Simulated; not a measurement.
# Sm2In6, PBE: a self-consistent calculation at fixed positions

Program: an electronic-structure code (development build), plane waves with its own PAW datasets. The cell is a known structure type with other elements put in, at an estimated volume. It was generated, and needn't be a real material.

## Input

Lengths are in Å, energies in eV and positions fractional. Keys for the starting density, mixing and convergence are left out.

```yaml
crystal:
  lattice:
    - [4.67031592, 0.0, 0.0]
    - [0.0, 4.67031592, 0.0]
    - [0.0, 0.0, 9.34063185]
  atoms:
    - { symbol: Sm, position: [0.0, 0.0, 0.0], spin: 5.0 }
    - { symbol: Sm, position: [0.0, 0.0, 0.5], spin: -5.0 }
    - { symbol: In, position: [0.0, 0.5, 0.25] }
    - { symbol: In, position: [0.0, 0.5, 0.75] }
    - { symbol: In, position: [0.5, 0.0, 0.25] }
    - { symbol: In, position: [0.5, 0.0, 0.75] }
    - { symbol: In, position: [0.5, 0.5, 0.0] }
    - { symbol: In, position: [0.5, 0.5, 0.5] }
kpoints:
  mp_grid: { grid: [4, 4, 2], shift: [0.5, 0.5, 0.5] }
magnetization:
  spin_polarized: true
scf:
  occupations: { method: fermi_dirac, width: 0.0484 }
hamiltonian:
  pseudopotentials: { kind: paw }
  xc: pbe
basis:
  ecutwfc: 420
```

## Result

- Free energy: -50079.3564 eV per cell, -6259.9196 eV per atom (its zero depends on the PAW datasets)
- Energy extrapolated to zero smearing: -50079.2710 eV per cell
- Valence electrons: 110
- k-points at the start of the run: 16 (the crystal's symmetry wasn't imposed)
- Spin: collinear
- Total spin moment of the cell: about 0.0 μB

Electrons near each atom are the smooth valence density's integral over a sphere (radii in Å: Sm 1.40, In 1.40). The spheres may overlap, only waves up to 11 Å⁻¹ are summed, and the values aren't ionic charges. The spin moments are the program's own, from other spheres that don't overlap.

| Atom | Electrons | Spin moment, μB |
|---|---|---|
| Sm 1 | 13.81 | 5.64 |
| Sm 2 | 13.81 | -5.64 |
| In 3 | 11.45 | 0.00 |
| In 4 | 11.45 | 0.00 |
| In 5 | 11.45 | 0.00 |
| In 6 | 11.45 | 0.00 |
| In 7 | 11.45 | 0.02 |
| In 8 | 11.45 | -0.02 |

Long-wave Fourier components of the smooth valence density, as its integral over the cell times exp(-iG·r), in electrons:

| h k l | d, Å | Re | Im |
|---|---|---|---|
| 0 0 2 | 4.670 | 3.88 | 0.00 |
| 0 1 0 | 4.670 | 3.89 | 0.00 |
| 1 0 0 | 4.670 | 3.89 | 0.00 |
| 0 1 2 | 3.302 | 2.54 | 0.00 |
| 0 1 -2 | 3.302 | 2.54 | 0.00 |
| 1 0 2 | 3.302 | 2.54 | 0.00 |
| 1 0 -2 | 3.302 | 2.54 | 0.00 |
| 1 1 0 | 3.302 | 2.55 | 0.00 |
| 1 -1 0 | 3.302 | 2.56 | 0.00 |
| 1 1 2 | 2.696 | 56.3 | 0.00 |
| 1 1 -2 | 2.696 | 56.3 | 0.00 |
| 1 -1 2 | 2.696 | 56.3 | 0.00 |
| 1 -1 -2 | 2.696 | 56.3 | 0.00 |
| 0 0 4 | 2.335 | 47.9 | 0.00 |

This state isn't known to be the ground state. An open f shell has many self-consistent states, and a run often ends in a higher one.
